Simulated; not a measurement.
# CuHf2Si4Al6, r2SCAN: a self-consistent calculation at fixed positions

Program: an electronic-structure code (development build), plane waves with its own PAW datasets. The cell is a known structure type with other elements put in, at an estimated volume. It was generated, and needn't be a real material.

## Input

Lengths are in Å, energies in eV and positions fractional. Keys for the starting density, mixing and convergence are left out.

```yaml
crystal:
  lattice:
    - [2.015633, 3.491178, 0.0]
    - [-2.015633, 3.491178, 0.0]
    - [0.0, -2.327452, 16.205233]
  atoms:
    - { symbol: Cu, position: [0.0, 0.0, 0.0] }
    - { symbol: Hf, position: [0.43416, 0.43426, 0.30258] }
    - { symbol: Hf, position: [0.56584, 0.56574, 0.69742] }
    - { symbol: Si, position: [0.13521, 0.13521, 0.40563] }
    - { symbol: Si, position: [0.86479, 0.86479, 0.59437] }
    - { symbol: Al, position: [0.68281, 0.68271, 0.04833] }
    - { symbol: Al, position: [0.31719, 0.31729, 0.95167] }
    - { symbol: Al, position: [0.81467, 0.81457, 0.44391] }
    - { symbol: Al, position: [0.18533, 0.18543, 0.55609] }
    - { symbol: Si, position: [0.73393, 0.73383, 0.20169] }
    - { symbol: Si, position: [0.26607, 0.26617, 0.79831] }
    - { symbol: Al, position: [0.05152, 0.05152, 0.15456] }
    - { symbol: Al, position: [0.94848, 0.94848, 0.84544] }
kpoints:
  mp_grid: { grid: [5, 5, 2], shift: [0.5, 0.5, 0.5] }
magnetization:
  spin_polarized: false
scf:
  occupations: { method: fermi_dirac, width: 0.0496 }
  lower_state_search: "off"
hamiltonian:
  pseudopotentials: { kind: paw }
  xc: r2scan
basis:
  ecutwfc: 500
```

## Result

- Free energy: -43897.9137 eV per cell, -3376.7626 eV per atom (its zero depends on the PAW datasets)
- Energy extrapolated to zero smearing: -43897.9004 eV per cell
- Valence electrons: 105
- k-points at the start of the run: 25
- Spin: not polarised

Electrons near each atom are the smooth valence density's integral over a sphere (radii in Å: Cu 1.40, Hf 1.40, Si 1.40, Al 1.40). The spheres may overlap, only waves up to 11 Å⁻¹ are summed, and the values aren't ionic charges.

| Atom | Electrons |
|---|---|
| Cu 1 | 19.12 |
| Hf 2 | 23.83 |
| Hf 3 | 23.83 |
| Si 4 | 3.73 |
| Si 5 | 3.73 |
| Al 6 | 2.31 |
| Al 7 | 2.31 |
| Al 8 | 2.39 |
| Al 9 | 2.39 |
| Si 10 | 3.66 |
| Si 11 | 3.66 |
| Al 12 | 2.25 |
| Al 13 | 2.25 |

Long-wave Fourier components of the smooth valence density, as its integral over the cell times exp(-iG·r), in electrons:

| h k l | d, Å | Re | Im |
|---|---|---|---|
| 0 0 1 | 16.205 | 1.46 | 0.00 |
| 0 0 2 | 8.103 | -17.2 | 0.00 |
| 0 0 3 | 5.402 | 48.7 | 0.00 |
| 0 0 4 | 4.051 | 24.3 | 0.00 |
| 0 1 0 | 3.482 | -15.9 | 0.00 |
| 1 0 0 | 3.482 | -15.8 | 0.00 |
| 1 1 -1 | 3.482 | -15.9 | 0.00 |
| 0 1 -1 | 3.456 | 36.6 | 0.00 |
| 1 0 -1 | 3.456 | 36.6 | 0.00 |
| 1 1 0 | 3.456 | 36.6 | 0.00 |
| 0 1 1 | 3.356 | 12.2 | 0.00 |
| 1 0 1 | 3.356 | 12.2 | 0.00 |
| 1 1 -2 | 3.356 | 12.2 | 0.00 |
| 0 1 -2 | 3.286 | 30.0 | 0.00 |

This state isn't known to be the ground state.
